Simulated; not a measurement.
# ScMn4Al8, r2SCAN: a self-consistent calculation at fixed positions

Program: an electronic-structure code (development build), plane waves with its own PAW datasets. The cell matches entry 1533996 of the Crystallography Open Database, at 1.009 times its volume per atom.

## Input

Lengths are in Å, energies in eV and positions fractional. Keys for the starting density, mixing and convergence are left out.

```yaml
crystal:
  lattice:
    - [0.0, 0.0, 5.07837]
    - [4.400104, -4.400104, 2.539185]
    - [4.400104, 4.400104, -2.539185]
  atoms:
    - { symbol: Sc, position: [0.0, 0.0, 0.0] }
    - { symbol: Mn, position: [0.5, 0.0, 0.5] }
    - { symbol: Mn, position: [0.5, 0.5, 0.0] }
    - { symbol: Mn, position: [0.0, 0.0, 0.5] }
    - { symbol: Mn, position: [0.0, 0.5, 0.0] }
    - { symbol: Al, position: [0.5, 0.781, 0.781] }
    - { symbol: Al, position: [0.281, 0.219, 0.781] }
    - { symbol: Al, position: [0.5, 0.219, 0.219] }
    - { symbol: Al, position: [0.719, 0.781, 0.219] }
    - { symbol: Al, position: [0.0, 0.3378, 0.3378] }
    - { symbol: Al, position: [0.3378, 0.6622, 0.3378] }
    - { symbol: Al, position: [0.0, 0.6622, 0.6622] }
    - { symbol: Al, position: [0.6622, 0.3378, 0.6622] }
kpoints:
  mp_grid: { grid: [4, 3, 3], shift: [0.5, 0.5, 0.5] }
magnetization:
  spin_polarized: false
scf:
  occupations: { method: fermi_dirac }
  lower_state_search: "off"
hamiltonian:
  pseudopotentials: { kind: paw }
  xc: r2scan
basis:
  ecutwfc: 500
```

## Result

- Free energy: -22082.4347 eV per cell, -1698.6488 eV per atom (its zero depends on the PAW datasets)
- Energy extrapolated to zero smearing: -22082.2851 eV per cell
- Valence electrons: 95
- k-points at the start of the run: 12
- Spin: not polarised

Electrons near each atom are the smooth valence density's integral over a sphere (radii in Å: Sc 1.40, Mn 1.40, Al 1.40). The spheres may overlap, only waves up to 11 Å⁻¹ are summed, and the values aren't ionic charges.

| Atom | Electrons |
|---|---|
| Sc 1 | 9.40 |
| Mn 2 | 14.82 |
| Mn 3 | 14.82 |
| Mn 4 | 14.82 |
| Mn 5 | 14.82 |
| Al 6 | 2.38 |
| Al 7 | 2.38 |
| Al 8 | 2.38 |
| Al 9 | 2.38 |
| Al 10 | 2.21 |
| Al 11 | 2.21 |
| Al 12 | 2.21 |
| Al 13 | 2.21 |

Long-wave Fourier components of the smooth valence density, as its integral over the cell times exp(-iG·r), in electrons:

| h k l | d, Å | Re | Im |
|---|---|---|---|
| 0 0 1 | 6.223 | 6.68 | 0.00 |
| 0 1 0 | 6.223 | 6.68 | 0.00 |
| 0 1 1 | 4.400 | -40.3 | 0.00 |
| 0 1 -1 | 4.400 | -40.3 | 0.00 |
| 1 0 0 | 4.399 | 6.13 | 0.00 |
| 1 0 -1 | 4.399 | 6.13 | 0.00 |
| 1 1 0 | 4.399 | 6.13 | 0.00 |
| 1 1 -1 | 4.399 | 6.13 | 0.00 |
| 0 0 2 | 3.111 | 45.8 | 0.00 |
| 0 2 0 | 3.111 | 45.8 | 0.00 |
| 1 0 1 | 3.111 | 6.19 | 0.00 |
| 1 0 -2 | 3.111 | 6.18 | 0.00 |
| 1 1 1 | 3.111 | 6.19 | 0.00 |
| 1 1 -2 | 3.111 | 6.18 | 0.00 |

This state isn't known to be the ground state.
